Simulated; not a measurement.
# Gd3BiIn3Ge2, PBE: a self-consistent calculation at fixed positions

Program: an electronic-structure code (development build), plane waves with its own PAW datasets. The cell is a known structure type with other elements put in, at an estimated volume. It was generated, and needn't be a real material.

## Input

Lengths are in Å, energies in eV and positions fractional. Keys for the starting density, mixing and convergence are left out.

```yaml
crystal:
  lattice:
    - [7.56593338, 0.0, 0.0]
    - [-3.78296718, 6.55229522, 0.0]
    - [0.0, 0.0, 4.57247082]
  atoms:
    - { symbol: Gd, position: [0.4197, 0.0, 0.5] }
    - { symbol: Gd, position: [0.5803, 0.5803, 0.5] }
    - { symbol: Gd, position: [0.0, 0.4197, 0.5] }
    - { symbol: Bi, position: [0.0, 0.0, 0.5] }
    - { symbol: In, position: [0.7512, 0.0, 0.0] }
    - { symbol: In, position: [0.2488, 0.2488, 0.0] }
    - { symbol: In, position: [0.0, 0.7512, 0.0] }
    - { symbol: Ge, position: [0.3333, 0.6667, 0.0] }
    - { symbol: Ge, position: [0.6667, 0.3333, 0.0] }
kpoints:
  mp_grid: { grid: [3, 3, 4], shift: [0.0, 0.0, 0.5] }
magnetization:
  spin_polarized: true
scf:
  occupations: { method: methfessel_paxton, width: 0.0165 }
hamiltonian:
  pseudopotentials: { kind: paw }
  xc: pbe
basis:
  ecutwfc: 420
```

## Result

- Free energy: -65779.7022 eV per cell, -7308.8558 eV per atom (its zero depends on the PAW datasets)
- Energy extrapolated to zero smearing: -65779.7022 eV per cell
- Valence electrons: 136
- k-points at the start of the run: 8
- Spin: collinear
- Total spin moment of the cell: about 21.5 μB

Electrons near each atom are the smooth valence density's integral over a sphere (radii in Å: Gd 1.40, Bi 1.40, In 1.40, Ge 1.40). The spheres may overlap, only waves up to 11 Å⁻¹ are summed, and the values aren't ionic charges. The spin moments are the program's own, from other spheres that don't overlap.

| Atom | Electrons | Spin moment, μB |
|---|---|---|
| Gd 1 | 15.73 | 7.00 |
| Gd 2 | 15.73 | 7.00 |
| Gd 3 | 15.73 | 7.00 |
| Bi 4 | 13.11 | -0.02 |
| In 5 | 11.55 | -0.01 |
| In 6 | 11.55 | -0.01 |
| In 7 | 11.55 | -0.01 |
| Ge 8 | 12.89 | -0.03 |
| Ge 9 | 12.89 | -0.03 |

Long-wave Fourier components of the smooth valence density, as its integral over the cell times exp(-iG·r), in electrons:

| h k l | d, Å | Re | Im |
|---|---|---|---|
| 1 0 0 | 6.552 | -0.14 | 0.00 |
| 0 1 0 | 6.552 | -0.14 | 0.00 |
| 1 -1 0 | 6.552 | -0.15 | 0.00 |
| 0 0 1 | 4.572 | 1.29 | 0.00 |
| 1 1 0 | 3.783 | 7.73 | -4.48 |
| 2 -1 0 | 3.783 | 7.73 | 4.48 |
| 1 -2 0 | 3.783 | 7.73 | -4.48 |
| 1 0 1 | 3.750 | -2.26 | 0.00 |
| 1 0 -1 | 3.750 | -2.26 | 0.00 |
| 0 1 1 | 3.750 | -2.26 | 0.00 |
| 0 1 -1 | 3.750 | -2.26 | 0.00 |
| 1 -1 1 | 3.750 | -2.27 | 0.00 |
| 1 -1 -1 | 3.750 | -2.27 | 0.00 |
| 2 0 0 | 3.276 | 13.3 | 0.00 |

This state isn't known to be the ground state.
